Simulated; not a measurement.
# YH3Pd, r2SCAN: a self-consistent calculation at fixed positions

Program: an electronic-structure code (development build), plane waves with its own PAW datasets. The cell is a known structure type with other elements put in, then strained and with its atoms displaced. It was generated, and needn't be a real material.

## Input

Lengths are in Å, energies in eV and positions fractional. Keys for the starting density, mixing and convergence are left out.

```yaml
crystal:
  lattice:
    - [-0.073616, 3.872123, 0.056492]
    - [4.026202, -0.073616, -0.040843]
    - [2.028214, 1.827439, -4.949377]
  atoms:
    - { symbol: "Y", position: [0.652982, 0.654058, 0.768656] }
    - { symbol: H, position: [0.716482, 0.278453, 0.50327] }
    - { symbol: H, position: [0.227696, 0.751914, 0.546914] }
    - { symbol: Pd, position: [0.979248, 0.015308, 0.970576] }
    - { symbol: H, position: [0.430108, 0.471451, 0.26546] }
kpoints:
  mp_grid: { grid: [5, 5, 4], shift: [0.0, 0.0, 0.5] }
magnetization:
  spin_polarized: false
scf:
  occupations: { method: fermi_dirac }
  lower_state_search: "off"
hamiltonian:
  pseudopotentials: { kind: paw }
  xc: r2scan
basis:
  ecutwfc: 500
```

## Result

- Free energy: -10891.1499 eV per cell, -2178.2300 eV per atom (its zero depends on the PAW datasets)
- Energy extrapolated to zero smearing: -10891.1186 eV per cell
- Valence electrons: 32
- k-points at the start of the run: 50
- Spin: not polarised

Electrons near each atom are the smooth valence density's integral over a sphere (radii in Å: Y 1.40, H 0.66, Pd 1.40). The spheres may overlap, only waves up to 11 Å⁻¹ are summed, and the values aren't ionic charges.

| Atom | Electrons |
|---|---|
| Y 1 | 8.79 |
| H 2 | 0.57 |
| H 3 | 0.63 |
| Pd 4 | 17.13 |
| H 5 | 0.49 |

Long-wave Fourier components of the smooth valence density, as its integral over the cell times exp(-iG·r), in electrons:

| h k l | d, Å | Re | Im |
|---|---|---|---|
| 0 0 1 | 4.955 | 13.9 | 10.1 |
| 0 1 1 | 3.754 | 7.60 | -0.90 |
| 0 1 0 | 3.703 | 8.84 | 3.86 |
| 1 0 0 | 3.639 | 8.83 | 6.50 |
| 1 0 1 | 3.570 | 7.02 | 2.09 |
| 1 -1 0 | 2.842 | 14.9 | 2.36 |
| 1 1 1 | 2.739 | 13.5 | -0.17 |
| 0 1 2 | 2.578 | 12.2 | -1.27 |
| 1 0 -1 | 2.548 | 13.5 | 1.84 |
| 0 1 -1 | 2.529 | 13.3 | -0.51 |
| 1 -1 -1 | 2.503 | 11.4 | -2.64 |
| 1 0 2 | 2.478 | 10.2 | 1.13 |
| 0 0 2 | 2.477 | 5.58 | 4.16 |
| 1 -1 1 | 2.429 | 10.6 | 7.43 |

This state isn't known to be the ground state.
